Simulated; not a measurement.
# Bi2V2O8, PBE +U: a self-consistent calculation at fixed positions

Program: an electronic-structure code (development build), plane waves with its own PAW datasets. The cell matches entry 9013437 of the Crystallography Open Database, at 0.989 times its volume per atom.

## Input

Lengths are in Å, energies in eV and positions fractional. Keys for the starting density, mixing and convergence are left out.

```yaml
crystal:
  lattice:
    - [-2.60422254, 2.53537943, 5.82685753]
    - [2.60422254, -2.53537943, 5.82685753]
    - [2.56997035, 2.53537943, -5.82685753]
  atoms:
    - { symbol: Bi, position: [0.8835, 0.6335, 0.25] }
    - { symbol: Bi, position: [0.1165, 0.3665, 0.75] }
    - { symbol: V, position: [0.38, 0.13, 0.25] }
    - { symbol: V, position: [0.62, 0.87, 0.75] }
    - { symbol: O, position: [0.7159, 0.3547, 0.6542] }
    - { symbol: O, position: [0.2005, 0.0617, 0.8458] }
    - { symbol: O, position: [0.2841, 0.6453, 0.3458] }
    - { symbol: O, position: [0.7995, 0.9383, 0.1542] }
    - { symbol: O, position: [0.8303, 0.7099, 0.6416] }
    - { symbol: O, position: [0.5683, 0.1887, 0.8584] }
    - { symbol: O, position: [0.1697, 0.2901, 0.3584] }
    - { symbol: O, position: [0.4317, 0.8113, 0.1416] }
kpoints:
  mp_grid: { grid: [4, 4, 5], shift: [0.0, 0.0, 0.5] }
magnetization:
  spin_polarized: false
scf:
  occupations: { method: gaussian, width: 0.097 }
hamiltonian:
  pseudopotentials: { kind: paw }
  xc: pbe
  hubbard:
    projectors: all-electron-ortho-atomic
    sites: [{ species: V, l: d, u_eff: 5.62 }]
basis:
  ecutwfc: 420
```

## Result

- Free energy: -35148.7501 eV per cell, -2929.0625 eV per atom (its zero depends on the PAW datasets)
- Energy extrapolated to zero smearing: -35148.7501 eV per cell
- Valence electrons: 104
- k-points at the start of the run: 42
- Spin: not polarised

Electrons near each atom are the smooth valence density's integral over a sphere (radii in Å: Bi 1.40, V 1.40, O 0.95). The spheres may overlap, only waves up to 11 Å⁻¹ are summed, and the values aren't ionic charges.

| Atom | Electrons |
|---|---|
| Bi 1 | 12.54 |
| Bi 2 | 12.54 |
| V 3 | 14.58 |
| V 4 | 14.58 |
| O 5 | 5.74 |
| O 6 | 5.74 |
| O 7 | 5.74 |
| O 8 | 5.74 |
| O 9 | 5.72 |
| O 10 | 5.72 |
| O 11 | 5.72 |
| O 12 | 5.72 |

Eigenvalues of the Hubbard occupation matrices (for one spin):

- V 3 3d: 0.26 0.29 0.32 0.36 0.36
- V 4 3d: 0.26 0.29 0.32 0.36 0.36

Long-wave Fourier components of the smooth valence density, as its integral over the cell times exp(-iG·r), in electrons:

| h k l | d, Å | Re | Im |
|---|---|---|---|
| 1 1 -1 | 5.827 | -5.30 | 0.00 |
| 0 1 0 | 4.729 | 4.23 | 0.00 |
| 1 0 -1 | 4.729 | 4.23 | 0.00 |
| 0 1 -1 | 4.650 | 2.33 | 0.00 |
| 1 0 0 | 4.650 | -2.33 | 0.00 |
| 1 2 -1 | 3.107 | -6.88 | 0.00 |
| 2 1 -2 | 3.107 | -6.88 | 0.00 |
| 1 2 -2 | 3.084 | 11.9 | 0.00 |
| 2 1 -1 | 3.084 | -11.9 | 0.00 |
| 0 2 -1 | 3.083 | 32.0 | 0.00 |
| 2 0 -1 | 3.083 | -32.0 | 0.00 |
| 1 1 0 | 3.068 | -33.2 | 0.00 |
| 1 1 -2 | 3.068 | 33.2 | 0.00 |
| 2 2 -2 | 2.913 | -16.8 | 0.00 |

This state isn't known to be the ground state.
